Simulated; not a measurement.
# Be4, a composed functional: a self-consistent calculation at fixed positions

Program: an electronic-structure code (development build), plane waves with its own PAW datasets. The cell is a slab in vacuum. It was generated, and needn't be a real material.

## Input

Lengths are in Å, energies in eV and positions fractional. Keys for the starting density, mixing and convergence are left out.

```yaml
crystal:
  lattice:
    - [2.312301, 0.0, 0.0]
    - [-0.008426, -3.580098, 0.0]
    - [0.0, 0.0, 16.119212]
  atoms:
    - { symbol: Be, position: [0.922875, 0.211023, 0.06976] }
    - { symbol: Be, position: [0.54588, 0.262745, 0.204612] }
    - { symbol: Be, position: [0.510748, 0.664406, 0.053212] }
    - { symbol: Be, position: [0.914293, 0.771556, 0.173158] }
kpoints:
  mp_grid: { grid: [8, 5, 1], shift: [0.5, 0.0, 0.0] }
magnetization:
  spin_polarized: false
scf:
  occupations: { method: cold, width: 0.0178 }
  lower_state_search: "off"
hamiltonian:
  pseudopotentials: { kind: paw }
  xc: { exchange: b88, correlation: pbe }
basis:
  ecutwfc: 420
```

## Result

- Free energy: -370.3494 eV per cell, -92.5874 eV per atom (its zero depends on the PAW datasets)
- Energy extrapolated to zero smearing: -370.3494 eV per cell
- Valence electrons: 8
- k-points at the start of the run: 20
- Spin: not polarised

Electrons near each atom are the smooth valence density's integral over a sphere (radii in Å: Be 1.31). The spheres may overlap, only waves up to 11 Å⁻¹ are summed, and the values aren't ionic charges.

| Atom | Electrons |
|---|---|
| Be 1 | 2.14 |
| Be 2 | 1.93 |
| Be 3 | 2.10 |
| Be 4 | 2.14 |

Long-wave Fourier components of the smooth valence density, as its integral over the cell times exp(-iG·r), in electrons:

| h k l | d, Å | Re | Im |
|---|---|---|---|
| 0 0 1 | 16.119 | 4.98 | -4.98 |
| 0 0 2 | 8.060 | 0.03 | -4.67 |
| 0 0 3 | 5.373 | -1.35 | -1.46 |
| 0 0 4 | 4.030 | 0.04 | -0.12 |
| 0 1 0 | 3.580 | -0.20 | -0.08 |
| 0 1 1 | 3.495 | -0.30 | 0.05 |
| 0 1 -1 | 3.495 | -0.12 | 0.01 |
| 0 1 2 | 3.272 | -0.18 | 0.18 |
| 0 1 -2 | 3.272 | -0.26 | 0.04 |
| 0 0 5 | 3.224 | 0.65 | -0.83 |
| 0 1 3 | 2.979 | -0.06 | 0.10 |
| 0 1 -3 | 2.979 | -0.32 | -0.19 |
| 0 0 6 | 2.687 | -0.10 | -1.21 |
| 0 1 4 | 2.676 | -0.12 | 0.03 |

This state isn't known to be the ground state.
